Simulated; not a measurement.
# SbTm, r2SCAN +U: a self-consistent calculation at fixed positions

Program: an electronic-structure code (development build), plane waves with its own PAW datasets. The cell is strained, with displaced atoms. It was generated, and needn't be a real material.

## Input

Lengths are in Å, energies in eV and positions fractional. Keys for the starting density, mixing and convergence are left out.

```yaml
crystal:
  lattice:
    - [0.001145, 3.118737, 3.044007]
    - [3.106713, -0.003944, 3.049096]
    - [3.108504, 3.125617, -0.005735]
  atoms:
    - { symbol: Sb, position: [0.944988, 0.031161, 0.997094] }
    - { symbol: Tm, position: [0.494318, 0.506217, 0.460179] }
kpoints:
  mp_grid: { grid: [5, 5, 5], shift: [0.5, 0.0, 0.5] }
magnetization:
  spin_polarized: true
scf:
  occupations: { method: fermi_dirac }
hamiltonian:
  pseudopotentials: { kind: paw }
  xc: r2scan
  hubbard: { projectors: atomic, sites: [{ species: Tm, l: f, u_eff: 2.82 }] }
basis:
  ecutwfc: 500
```

## Result

- Free energy: -19424.0446 eV per cell, -9712.0223 eV per atom (its zero depends on the PAW datasets)
- Energy extrapolated to zero smearing: -19424.0204 eV per cell
- Valence electrons: 38
- k-points at the start of the run: 63
- Spin: collinear
- Total spin moment of the cell: about 1.9 μB

Electrons near each atom are the smooth valence density's integral over a sphere (radii in Å: Sb 1.40, Tm 1.40). The spheres may overlap, only waves up to 11 Å⁻¹ are summed, and the values aren't ionic charges. The spin moments are the program's own, from other spheres that don't overlap.

| Atom | Electrons | Spin moment, μB |
|---|---|---|
| Sb 1 | 13.34 | -0.01 |
| Tm 2 | 20.67 | 1.85 |

Eigenvalues of the Hubbard occupation matrices (spin up; spin down):

- Tm 2 4f: 1.00 1.00 1.00 1.00 1.00 1.00 1.00; 0.02 0.17 1.00 1.00 1.00 1.00 1.00

Long-wave Fourier components of the smooth valence density, as its integral over the cell times exp(-iG·r), in electrons:

| h k l | d, Å | Re | Im |
|---|---|---|---|
| 0 0 1 | 3.577 | -6.29 | -4.05 |
| 0 1 0 | 3.574 | -7.00 | -1.34 |
| 1 1 1 | 3.568 | -6.45 | -2.46 |
| 1 0 0 | 3.567 | -7.42 | 2.88 |
| 1 0 1 | 3.124 | 23.9 | 7.78 |
| 0 1 1 | 3.107 | 24.6 | 1.70 |
| 1 1 0 | 3.049 | 24.6 | 1.30 |
| 1 1 2 | 2.204 | 17.5 | 7.21 |
| 1 -1 0 | 2.202 | 18.1 | 4.29 |
| 0 1 -1 | 2.186 | 18.3 | -4.93 |
| 2 1 1 | 2.178 | 17.6 | 6.63 |
| 1 0 -1 | 2.177 | 18.2 | -0.59 |
| 1 2 1 | 2.176 | 18.6 | 2.39 |
| 1 0 2 | 1.881 | -4.35 | -3.58 |

This state isn't known to be the ground state. An open f shell has many self-consistent states, and a run often ends in a higher one.
